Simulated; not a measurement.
# YRu, LDA: a self-consistent calculation at fixed positions

Program: an electronic-structure code (development build), plane waves with its own PAW datasets. The cell is a known structure type with other elements put in, then strained and with its atoms displaced. It was generated, and needn't be a real material.

## Input

Lengths are in Å, energies in eV and positions fractional. Keys for the starting density, mixing and convergence are left out.

```yaml
crystal:
  lattice:
    - [3.368096, -0.095344, -0.001657]
    - [-0.095344, 3.288747, 0.012589]
    - [-0.001849, 0.014047, 3.542977]
  atoms:
    - { symbol: "Y", position: [0.508349, 0.501139, 0.491248] }
    - { symbol: Ru, position: [0.002404, 0.985757, 0.021776] }
kpoints:
  mp_grid: { grid: [5, 6, 5], shift: [0.0, 0.0, 0.5] }
magnetization:
  spin_polarized: false
scf:
  occupations: { method: fermi_dirac, width: 0.0107 }
  lower_state_search: "off"
hamiltonian:
  pseudopotentials: { kind: paw }
  xc: lda
basis:
  ecutwfc: 420
```

## Result

- Free energy: -9504.2058 eV per cell, -4752.1029 eV per atom (its zero depends on the PAW datasets)
- Energy extrapolated to zero smearing: -9504.2054 eV per cell
- Valence electrons: 27
- k-points at the start of the run: 76
- Spin: not polarised

Electrons near each atom are the smooth valence density's integral over a sphere (radii in Å: Y 1.40, Ru 1.40). The spheres may overlap, only waves up to 11 Å⁻¹ are summed, and the values aren't ionic charges.

| Atom | Electrons |
|---|---|
| Y 1 | 9.13 |
| Ru 2 | 15.11 |

Long-wave Fourier components of the smooth valence density, as its integral over the cell times exp(-iG·r), in electrons:

| h k l | d, Å | Re | Im |
|---|---|---|---|
| 0 0 1 | 3.543 | 4.73 | -1.88 |
| 1 0 0 | 3.364 | 4.68 | 0.16 |
| 0 1 0 | 3.285 | 4.58 | 0.98 |
| 1 0 -1 | 2.440 | 11.7 | 0.52 |
| 1 0 1 | 2.439 | 11.6 | -1.17 |
| 1 -1 0 | 2.420 | 11.6 | -0.98 |
| 0 1 1 | 2.418 | 11.6 | -0.18 |
| 0 1 -1 | 2.400 | 11.2 | 1.46 |
| 1 1 0 | 2.286 | 10.6 | 0.32 |
| 1 -1 -1 | 2.004 | 2.91 | 0.47 |
| 1 -1 1 | 1.993 | 2.71 | -1.39 |
| 1 1 1 | 1.925 | 2.72 | -0.32 |
| 1 1 -1 | 1.916 | 2.61 | 1.41 |
| 0 0 2 | 1.771 | 6.48 | -1.00 |

This state isn't known to be the ground state.
